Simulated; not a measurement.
# Ti4Al4BaIrO3, BLYP: a self-consistent calculation at fixed positions

Program: an electronic-structure code (development build), plane waves with its own PAW datasets. The cell is a stack of two films. It was generated, and needn't be a real material.

## Input

Lengths are in Å, energies in eV and positions fractional. Keys for the starting density, mixing and convergence are left out.

```yaml
crystal:
  lattice:
    - [3.508789, 0.050081, 0.01228]
    - [0.050081, 3.475784, 0.026826]
    - [0.061023, 0.133308, 17.174126]
  atoms:
    - { symbol: Ti, position: [0.354545, 0.970678, 0.038671], spin: 1.0 }
    - { symbol: Ti, position: [0.348071, 0.972046, 0.197158], spin: 1.0 }
    - { symbol: Ti, position: [0.347963, 0.971299, 0.358809], spin: 1.0 }
    - { symbol: Ti, position: [0.33986, 0.961187, 0.520683], spin: 1.0 }
    - { symbol: Al, position: [0.84466, 0.469501, 0.117341] }
    - { symbol: Al, position: [0.843822, 0.473976, 0.282169] }
    - { symbol: Al, position: [0.854958, 0.474147, 0.440883] }
    - { symbol: Al, position: [0.845015, 0.458949, 0.600241] }
    - { symbol: Ba, position: [0.138126, 0.623889, 0.896183] }
    - { symbol: Ir, position: [0.638072, 0.124459, 0.734042], spin: 1.0 }
    - { symbol: O, position: [0.638092, 0.619698, 0.73248] }
    - { symbol: O, position: [0.14765, 0.134684, 0.732143] }
    - { symbol: O, position: [0.625557, 0.113985, 0.89385] }
kpoints:
  mp_grid: { grid: [5, 5, 1], shift: [0.5, 0.5, 0.5] }
magnetization:
  spin_polarized: true
scf:
  occupations: { method: fermi_dirac }
hamiltonian:
  pseudopotentials: { kind: paw }
  xc: blyp
basis:
  ecutwfc: 420
```

## Result

- Free energy: -31819.3600 eV per cell, -2447.6431 eV per atom (its zero depends on the PAW datasets)
- Energy extrapolated to zero smearing: -31819.1705 eV per cell
- Valence electrons: 105
- k-points at the start of the run: 13
- Spin: collinear
- Total spin moment of the cell: about 1.1 μB

Electrons near each atom are the smooth valence density's integral over a sphere (radii in Å: Ti 1.40, Al 1.40, Ba 1.40, Ir 1.40, O 0.95). The spheres may overlap, only waves up to 11 Å⁻¹ are summed, and the values aren't ionic charges. The spin moments are the program's own, from other spheres that don't overlap.

| Atom | Electrons | Spin moment, μB |
|---|---|---|
| Ti 1 | 10.82 | 0.66 |
| Ti 2 | 10.94 | 0.03 |
| Ti 3 | 10.96 | -0.01 |
| Ti 4 | 10.88 | 0.08 |
| Al 5 | 2.25 | 0.00 |
| Al 6 | 2.28 | 0.00 |
| Al 7 | 2.28 | 0.00 |
| Al 8 | 2.06 | 0.00 |
| Ba 9 | 7.62 | 0.01 |
| Ir 10 | 18.14 | -0.01 |
| O 11 | 6.11 | 0.00 |
| O 12 | 6.07 | 0.00 |
| O 13 | 5.70 | 0.00 |

Long-wave Fourier components of the smooth valence density, as its integral over the cell times exp(-iG·r), in electrons:

| h k l | d, Å | Re | Im |
|---|---|---|---|
| 0 0 1 | 17.172 | 2.05 | 12.3 |
| 0 0 2 | 8.586 | -12.9 | 2.10 |
| 0 0 3 | 5.724 | 1.01 | -14.3 |
| 0 0 4 | 4.293 | 16.8 | 7.09 |
| 1 0 0 | 3.508 | -24.9 | -15.3 |
| 0 1 0 | 3.474 | 36.7 | -2.69 |
| 1 0 1 | 3.441 | -18.9 | 1.29 |
| 0 0 5 | 3.434 | -13.5 | 21.2 |
| 1 0 -1 | 3.432 | 19.9 | 0.97 |
| 0 1 1 | 3.416 | 8.76 | -5.46 |
| 0 1 -1 | 3.395 | -12.4 | 5.29 |
| 1 0 2 | 3.255 | 2.64 | -11.1 |
| 1 0 -2 | 3.240 | 3.82 | -15.0 |
| 0 1 2 | 3.238 | -1.50 | 6.43 |

This state isn't known to be the ground state.
